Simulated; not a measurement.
# In2Hg2Se4, a composed functional: a self-consistent calculation at fixed positions

Program: an electronic-structure code (development build), plane waves with its own PAW datasets. The cell is a known structure type with other elements put in, at an estimated volume. It was generated, and needn't be a real material.

## Input

Lengths are in Å, energies in eV and positions fractional. Keys for the starting density, mixing and convergence are left out.

```yaml
crystal:
  lattice:
    - [-3.941583, 3.941583, 3.34217]
    - [3.941583, -3.941583, 3.34217]
    - [3.941583, 3.941583, -3.34217]
  atoms:
    - { symbol: In, position: [0.75, 0.25, 0.5] }
    - { symbol: In, position: [0.25, 0.75, 0.5] }
    - { symbol: Hg, position: [0.25, 0.25, 0.0] }
    - { symbol: Hg, position: [0.75, 0.75, 0.0] }
    - { symbol: Se, position: [0.6714, 0.1714, 0.8428] }
    - { symbol: Se, position: [0.1714, 0.3286, 0.5] }
    - { symbol: Se, position: [0.3286, 0.8286, 0.1572] }
    - { symbol: Se, position: [0.8286, 0.6714, 0.5] }
kpoints:
  mp_grid: { grid: [2, 2, 2], shift: [0, 0, 0] }
magnetization:
  spin_polarized: false
scf:
  occupations: { method: fermi_dirac }
hamiltonian:
  pseudopotentials: { kind: paw }
  xc:
    exchange: pbe
    correlation: pbe
    exx: [{ coeff: 0.391, omega: 0.458 }, { coeff: 0.123 }]
basis:
  ecutwfc: 420
```

## Result

The hybrid ran on the mesh above. Its free energy and density were then corrected to a 4×4×3 mesh, by adding the change that a PBE run showed between the two meshes.

- Free energy: -60728.0435 eV per cell, -7591.0054 eV per atom (its zero depends on the PAW datasets)
- Valence electrons: 130
- k-points at the start of the run: 4
- Spin: not polarised

Electrons near each atom are the smooth valence density's integral over a sphere (radii in Å: In 1.40, Hg 1.40, Se 1.40). The spheres may overlap, only waves up to 11 Å⁻¹ are summed, and the values aren't ionic charges.

| Atom | Electrons |
|---|---|
| In 1 | 11.59 |
| In 2 | 11.59 |
| Hg 3 | 18.34 |
| Hg 4 | 18.34 |
| Se 5 | 15.05 |
| Se 6 | 15.05 |
| Se 7 | 15.05 |
| Se 8 | 15.05 |

Long-wave Fourier components of the smooth valence density, as its integral over the cell times exp(-iG·r), in electrons:

| h k l | d, Å | Re | Im |
|---|---|---|---|
| 0 0 1 | 5.574 | 0.27 | 0.00 |
| 1 -1 0 | 5.574 | 0.27 | 0.00 |
| 1 -1 1 | 3.942 | 20.6 | 0.00 |
| 1 -1 -1 | 3.942 | 20.6 | 0.00 |
| 1 1 -1 | 3.342 | 3.16 | 0.00 |
| 0 1 1 | 3.118 | 32.9 | 0.00 |
| 0 1 -2 | 3.118 | -32.9 | 0.00 |
| 1 0 1 | 3.118 | -32.9 | 0.00 |
| 1 0 -2 | 3.118 | 32.9 | 0.00 |
| 1 -2 0 | 3.118 | -32.9 | 0.00 |
| 1 -2 1 | 3.118 | 32.9 | 0.00 |
| 2 -1 0 | 3.118 | 32.9 | 0.00 |
| 2 -1 -1 | 3.118 | -32.9 | 0.00 |
| 0 2 -1 | 2.866 | -19.1 | 0.00 |

This state isn't known to be the ground state.
